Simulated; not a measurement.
# Sb2H2, a composed functional: a self-consistent calculation at fixed positions

Program: an electronic-structure code (development build), plane waves with its own PAW datasets. The cell is a known structure type with other elements put in, at an estimated volume. It was generated, and needn't be a real material.

## Input

Lengths are in Å, energies in eV and positions fractional. Keys for the starting density, mixing and convergence are left out.

```yaml
crystal:
  lattice:
    - [4.49434, 0.0, 0.0]
    - [-2.24717, 3.892215, 0.0]
    - [0.0, 0.0, 6.336667]
  atoms:
    - { symbol: Sb, position: [0.3333, 0.6667, 0.075] }
    - { symbol: Sb, position: [0.6667, 0.3333, 0.925] }
    - { symbol: H, position: [0.3333, 0.6667, 0.337963] }
    - { symbol: H, position: [0.6667, 0.3333, 0.662037] }
kpoints:
  mp_grid: { grid: [3, 3, 2], shift: [0, 0, 0] }
magnetization:
  spin_polarized: false
scf:
  occupations: { method: fermi_dirac }
hamiltonian:
  pseudopotentials: { kind: paw }
  xc:
    exchange: pbe
    correlation: pbe
    exx: [{ coeff: 0.28, omega: 0.668 }, { coeff: 0.055 }]
basis:
  ecutwfc: 420
```

## Result

The hybrid ran on the mesh above. Its free energy and density were then corrected to a 5×5×3 mesh, by adding the change that a PBE run showed between the two meshes.

- Free energy: -13006.2969 eV per cell, -3251.5742 eV per atom (its zero depends on the PAW datasets)
- Valence electrons: 32
- k-points at the start of the run: 8
- Spin: not polarised

Electrons near each atom are the smooth valence density's integral over a sphere (radii in Å: Sb 1.40, H 0.66). The spheres may overlap, only waves up to 11 Å⁻¹ are summed, and the values aren't ionic charges.

| Atom | Electrons |
|---|---|
| Sb 1 | 13.33 |
| Sb 2 | 13.33 |
| H 3 | 0.66 |
| H 4 | 0.66 |

Long-wave Fourier components of the smooth valence density, as its integral over the cell times exp(-iG·r), in electrons:

| h k l | d, Å | Re | Im |
|---|---|---|---|
| 0 0 1 | 6.337 | 22.2 | 0.00 |
| 0 1 0 | 3.892 | -11.4 | 0.00 |
| 1 0 0 | 3.892 | -11.4 | 0.00 |
| 1 -1 0 | 3.892 | -11.4 | 0.00 |
| 0 1 1 | 3.317 | 0.41 | 0.00 |
| 0 1 -1 | 3.317 | -16.7 | 0.00 |
| 1 0 1 | 3.317 | -16.7 | 0.00 |
| 1 0 -1 | 3.317 | 0.41 | 0.00 |
| 1 -1 1 | 3.317 | 0.40 | 0.00 |
| 1 -1 -1 | 3.317 | -16.7 | 0.00 |
| 0 0 2 | 3.168 | 10.6 | 0.00 |
| 0 1 2 | 2.457 | 5.35 | 0.00 |
| 0 1 -2 | 2.457 | -13.5 | 0.00 |
| 1 0 2 | 2.457 | -13.5 | 0.00 |

This state isn't known to be the ground state.
